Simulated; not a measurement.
# Ir4Ho2, r2SCAN: a self-consistent calculation at fixed positions

Program: an electronic-structure code (development build), plane waves with its own PAW datasets. The cell is a known structure type with other elements put in, at an estimated volume. It was generated, and needn't be a real material.

## Input

Lengths are in Å, energies in eV and positions fractional. Keys for the starting density, mixing and convergence are left out.

```yaml
crystal:
  lattice:
    - [0.0, 3.805776, 3.805776]
    - [3.805776, 0.0, 3.805776]
    - [3.805776, 3.805776, 0.0]
  atoms:
    - { symbol: Ir, position: [0.625, 0.625, 0.625] }
    - { symbol: Ir, position: [0.125, 0.625, 0.625] }
    - { symbol: Ir, position: [0.625, 0.625, 0.125] }
    - { symbol: Ir, position: [0.625, 0.125, 0.625] }
    - { symbol: Ho, position: [0.0, 0.0, 0.0] }
    - { symbol: Ho, position: [0.25, 0.25, 0.25] }
kpoints:
  mp_grid: { grid: [4, 4, 4], shift: [0.0, 0.0, 0.0] }
magnetization:
  spin_polarized: false
scf:
  occupations: { method: fermi_dirac }
  lower_state_search: standard
hamiltonian:
  pseudopotentials: { kind: paw }
  xc: r2scan
basis:
  ecutwfc: 500
```

## Result

- Free energy: -70455.5031 eV per cell, -11742.5839 eV per atom (its zero depends on the PAW datasets)
- Energy extrapolated to zero smearing: -70455.0847 eV per cell
- Valence electrons: 110
- k-points at the start of the run: 36 (the crystal's symmetry wasn't imposed)
- Spin: not polarised

Electrons near each atom are the smooth valence density's integral over a sphere (radii in Å: Ir 1.40, Ho 1.40). The spheres may overlap, only waves up to 11 Å⁻¹ are summed, and the values aren't ionic charges.

| Atom | Electrons |
|---|---|
| Ir 1 | 16.09 |
| Ir 2 | 16.09 |
| Ir 3 | 16.09 |
| Ir 4 | 16.09 |
| Ho 5 | 18.93 |
| Ho 6 | 18.93 |

Long-wave Fourier components of the smooth valence density, as its integral over the cell times exp(-iG·r), in electrons:

| h k l | d, Å | Re | Im |
|---|---|---|---|
| 0 0 1 | 4.394 | -1.94 | 1.94 |
| 0 1 0 | 4.394 | -1.94 | 1.94 |
| 1 0 0 | 4.394 | -1.94 | 1.94 |
| 1 1 1 | 4.394 | -1.94 | -1.94 |
| 0 1 -1 | 2.691 | 24.8 | 0.00 |
| 1 0 -1 | 2.691 | 24.8 | 0.00 |
| 1 1 2 | 2.691 | 24.8 | 0.00 |
| 1 2 1 | 2.691 | 24.8 | 0.00 |
| 1 -1 0 | 2.691 | 24.8 | 0.00 |
| 2 1 1 | 2.691 | 24.8 | 0.00 |
| 0 1 2 | 2.295 | 21.0 | 21.0 |
| 0 2 1 | 2.295 | 21.0 | 21.0 |
| 1 0 2 | 2.295 | 21.0 | 21.0 |
| 1 1 -1 | 2.295 | 21.0 | -21.0 |

This state isn't known to be the ground state.
